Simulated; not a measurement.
# As2Na6, PBE: a self-consistent calculation at fixed positions

Program: an electronic-structure code (development build), plane waves with its own PAW datasets. The cell is a slab in vacuum. It was generated, and needn't be a real material.

## Input

Lengths are in Å, energies in eV and positions fractional. Keys for the starting density, mixing and convergence are left out.

```yaml
crystal:
  lattice:
    - [9.251393, 0.0, 0.0]
    - [-0.002264, 5.23771, 0.0]
    - [0.0, 0.0, 21.83428824]
  atoms:
    - { symbol: As, position: [0.255715, 0.920326, 0.56654524] }
    - { symbol: As, position: [0.741917, 0.410098, 0.49499448] }
    - { symbol: Na, position: [0.243589, 0.906032, 0.43413191] }
    - { symbol: Na, position: [0.762773, 0.89851, 0.43014025] }
    - { symbol: Na, position: [0.585323, 0.914575, 0.56981626] }
    - { symbol: Na, position: [0.074875, 0.407349, 0.49680397] }
    - { symbol: Na, position: [0.91418, 0.931463, 0.56985976] }
    - { symbol: Na, position: [0.420368, 0.412129, 0.49559815] }
kpoints:
  mp_grid: { grid: [2, 4, 1], shift: [0.5, 0.5, 0.0] }
magnetization:
  spin_polarized: false
scf:
  occupations: { method: fermi_dirac }
hamiltonian:
  pseudopotentials: { kind: paw }
  xc: pbe
basis:
  ecutwfc: 420
efield:
  axis: 3
  dipole_correction: true
```

## Result

- Free energy: -18631.0481 eV per cell, -2328.8810 eV per atom (its zero depends on the PAW datasets)
- Energy extrapolated to zero smearing: -18631.0113 eV per cell
- Valence electrons: 84
- k-points at the start of the run: 4
- Spin: not polarised

Electrons near each atom are the smooth valence density's integral over a sphere (radii in Å: As 1.40, Na 1.40). The spheres may overlap, only waves up to 11 Å⁻¹ are summed, and the values aren't ionic charges.

| Atom | Electrons |
|---|---|
| As 1 | 13.75 |
| As 2 | 13.83 |
| Na 3 | 8.26 |
| Na 4 | 8.22 |
| Na 5 | 8.20 |
| Na 6 | 8.23 |
| Na 7 | 8.19 |
| Na 8 | 8.24 |

Long-wave Fourier components of the smooth valence density, as the integral over the cell of the density times exp(-iG·r), in electrons:

| h k l | d, Å | Re | Im |
|---|---|---|---|
| 0 0 1 | 21.834 | -78.8 | 5.43 |
| 0 0 2 | 10.917 | 64.4 | -9.44 |
| 1 0 0 | 9.251 | -0.13 | 0.69 |
| 1 0 1 | 8.518 | 2.96 | -1.62 |
| 1 0 -1 | 8.518 | -2.61 | -0.50 |
| 0 0 3 | 7.278 | -44.3 | 11.0 |
| 1 0 2 | 7.058 | -5.18 | 3.04 |
| 1 0 -2 | 7.058 | 4.60 | 1.07 |
| 1 0 3 | 5.720 | 6.32 | -4.50 |
| 1 0 -3 | 5.720 | -5.42 | -2.15 |
| 0 0 4 | 5.459 | 23.0 | -9.93 |
| 0 1 0 | 5.238 | 13.5 | 6.93 |
| 0 1 1 | 5.093 | -12.5 | 0.95 |
| 0 1 -1 | 5.093 | -7.79 | -10.8 |

This state isn't known to be the ground state.
